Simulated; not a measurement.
# IO4Eu2Tl2, PBE: a self-consistent calculation at fixed positions

Program: an electronic-structure code (development build), plane waves with its own PAW datasets. The cell is a crystal's, with a point defect. It was generated, and needn't be a real material.

## Input

Lengths are in Å, energies in eV and positions fractional. Keys for the starting density, mixing and convergence are left out.

```yaml
crystal:
  lattice:
    - [5.824537, -0.022542, 0.026525]
    - [2.938246, -6.32867, -0.300331]
    - [-0.025911, -0.265821, -5.751898]
  atoms:
    - { symbol: I, position: [0.732524, 0.532095, 0.766442] }
    - { symbol: O, position: [0.254705, 0.001071, 0.022539] }
    - { symbol: O, position: [0.718687, 0.996328, 0.483911] }
    - { symbol: O, position: [0.727099, 0.043957, 0.014394] }
    - { symbol: O, position: [0.255555, 0.006138, 0.499214] }
    - { symbol: Eu, position: [0.383726, 0.191002, 0.751839] }
    - { symbol: Eu, position: [0.579659, 0.81576, 0.228624] }
    - { symbol: Tl, position: [0.055112, 0.870515, 0.777905] }
    - { symbol: Tl, position: [0.918308, 0.146872, 0.281169] }
kpoints:
  mp_grid: { grid: [4, 3, 3], shift: [0.0, 0.5, 0.5] }
magnetization:
  spin_polarized: false
scf:
  occupations: { method: fermi_dirac }
  lower_state_search: "off"
hamiltonian:
  pseudopotentials: { kind: paw }
  xc: pbe
basis:
  ecutwfc: 420
```

## Result

- Free energy: -50194.6434 eV per cell, -5577.1826 eV per atom (its zero depends on the PAW datasets)
- Energy extrapolated to zero smearing: -50193.8074 eV per cell
- Valence electrons: 101
- k-points at the start of the run: 19
- Spin: not polarised

Electrons near each atom are the smooth valence density's integral over a sphere (radii in Å: I 1.40, O 0.95, Eu 1.40, Tl 1.40). The spheres may overlap, only waves up to 11 Å⁻¹ are summed, and the values aren't ionic charges.

| Atom | Electrons |
|---|---|
| I 1 | 15.11 |
| O 2 | 5.70 |
| O 3 | 5.61 |
| O 4 | 5.63 |
| O 5 | 5.63 |
| Eu 6 | 14.77 |
| Eu 7 | 14.89 |
| Tl 8 | 11.32 |
| Tl 9 | 11.43 |

Long-wave Fourier components of the smooth valence density, as its integral over the cell times exp(-iG·r), in electrons:

| h k l | d, Å | Re | Im |
|---|---|---|---|
| 0 1 0 | 6.296 | 33.4 | 0.31 |
| 0 0 1 | 5.731 | 3.30 | 12.8 |
| 1 1 0 | 5.304 | -6.66 | -15.9 |
| 1 0 0 | 5.269 | -7.20 | 13.0 |
| 0 1 1 | 4.456 | 5.14 | -11.4 |
| 0 1 -1 | 4.050 | -6.60 | 16.4 |
| 1 0 -1 | 3.977 | -10.1 | -0.38 |
| 1 1 1 | 3.955 | -7.07 | -3.07 |
| 1 1 -1 | 3.833 | 7.62 | 1.74 |
| 1 0 1 | 3.788 | 7.11 | 1.60 |
| 1 2 0 | 3.419 | 10.6 | 10.5 |
| 1 -1 0 | 3.391 | 8.98 | -10.0 |
| 0 2 0 | 3.148 | 10.7 | -5.89 |
| 1 2 1 | 3.034 | -38.1 | 4.00 |

This state isn't known to be the ground state.
